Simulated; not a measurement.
# Ni2Zr2F4O4, r2SCAN: a self-consistent calculation at fixed positions

Program: an electronic-structure code (development build), plane waves with its own PAW datasets. The cell is a known structure type with other elements put in, at an estimated volume. It was generated, and needn't be a real material.

## Input

Lengths are in Å, energies in eV and positions fractional. Keys for the starting density, mixing and convergence are left out.

```yaml
crystal:
  lattice:
    - [6.21600603, 0.0, 0.0]
    - [0.0, 3.5379215, 0.0]
    - [-2.44462063, 0.0, 6.58393981]
  atoms:
    - { symbol: Ni, position: [0.36125, 0.25, 0.28387] }
    - { symbol: Ni, position: [0.63875, 0.75, 0.71613] }
    - { symbol: Zr, position: [0.135, 0.25, 0.70839] }
    - { symbol: Zr, position: [0.865, 0.75, 0.29161] }
    - { symbol: F, position: [0.1213, 0.25, 0.3815] }
    - { symbol: F, position: [0.8787, 0.75, 0.6185] }
    - { symbol: F, position: [0.6398, 0.25, 0.2589] }
    - { symbol: F, position: [0.3602, 0.75, 0.7411] }
    - { symbol: O, position: [0.5938, 0.25, 0.643] }
    - { symbol: O, position: [0.4062, 0.75, 0.357] }
    - { symbol: O, position: [0.2142, 0.25, 0.0565] }
    - { symbol: O, position: [0.7858, 0.75, 0.9435] }
kpoints:
  mp_grid: { grid: [3, 5, 3], shift: [0.5, 0.0, 0.0] }
magnetization:
  spin_polarized: false
scf:
  occupations: { method: fermi_dirac, width: 0.0873 }
  lower_state_search: "off"
hamiltonian:
  pseudopotentials: { kind: paw }
  xc: r2scan
basis:
  ecutwfc: 500
```

## Result

- Free energy: -25589.9237 eV per cell, -2132.4936 eV per atom (its zero depends on the PAW datasets)
- Energy extrapolated to zero smearing: -25589.8262 eV per cell
- Valence electrons: 112
- k-points at the start of the run: 15
- Spin: not polarised

Electrons near each atom are the smooth valence density's integral over a sphere (radii in Å: Ni 1.38, Zr 1.40, F 0.96, O 0.95). The spheres may overlap, only waves up to 11 Å⁻¹ are summed, and the values aren't ionic charges.

| Atom | Electrons |
|---|---|
| Ni 1 | 20.01 |
| Ni 2 | 20.01 |
| Zr 3 | 9.82 |
| Zr 4 | 9.82 |
| F 5 | 6.81 |
| F 6 | 6.81 |
| F 7 | 6.82 |
| F 8 | 6.82 |
| O 9 | 5.69 |
| O 10 | 5.69 |
| O 11 | 5.83 |
| O 12 | 5.83 |

Long-wave Fourier components of the smooth valence density, as its integral over the cell times exp(-iG·r), in electrons:

| h k l | d, Å | Re | Im |
|---|---|---|---|
| 0 0 1 | 6.584 | -18.9 | 0.00 |
| 1 0 0 | 5.827 | -14.4 | 0.00 |
| 1 0 -1 | 5.394 | 18.7 | 0.00 |
| 1 0 1 | 3.762 | -12.8 | 0.00 |
| 1 0 -2 | 3.421 | 10.7 | 0.00 |
| 0 0 2 | 3.292 | -41.4 | 0.00 |
| 0 1 1 | 3.116 | -29.5 | 0.00 |
| 0 1 -1 | 3.116 | 29.5 | 0.00 |
| 2 0 -1 | 3.092 | -33.7 | 0.00 |
| 1 1 0 | 3.024 | -32.2 | 0.00 |
| 1 -1 0 | 3.024 | 32.2 | 0.00 |
| 1 1 -1 | 2.958 | -18.9 | 0.00 |
| 1 -1 -1 | 2.958 | 18.9 | 0.00 |
| 2 0 0 | 2.914 | -12.1 | 0.00 |

This state isn't known to be the ground state.
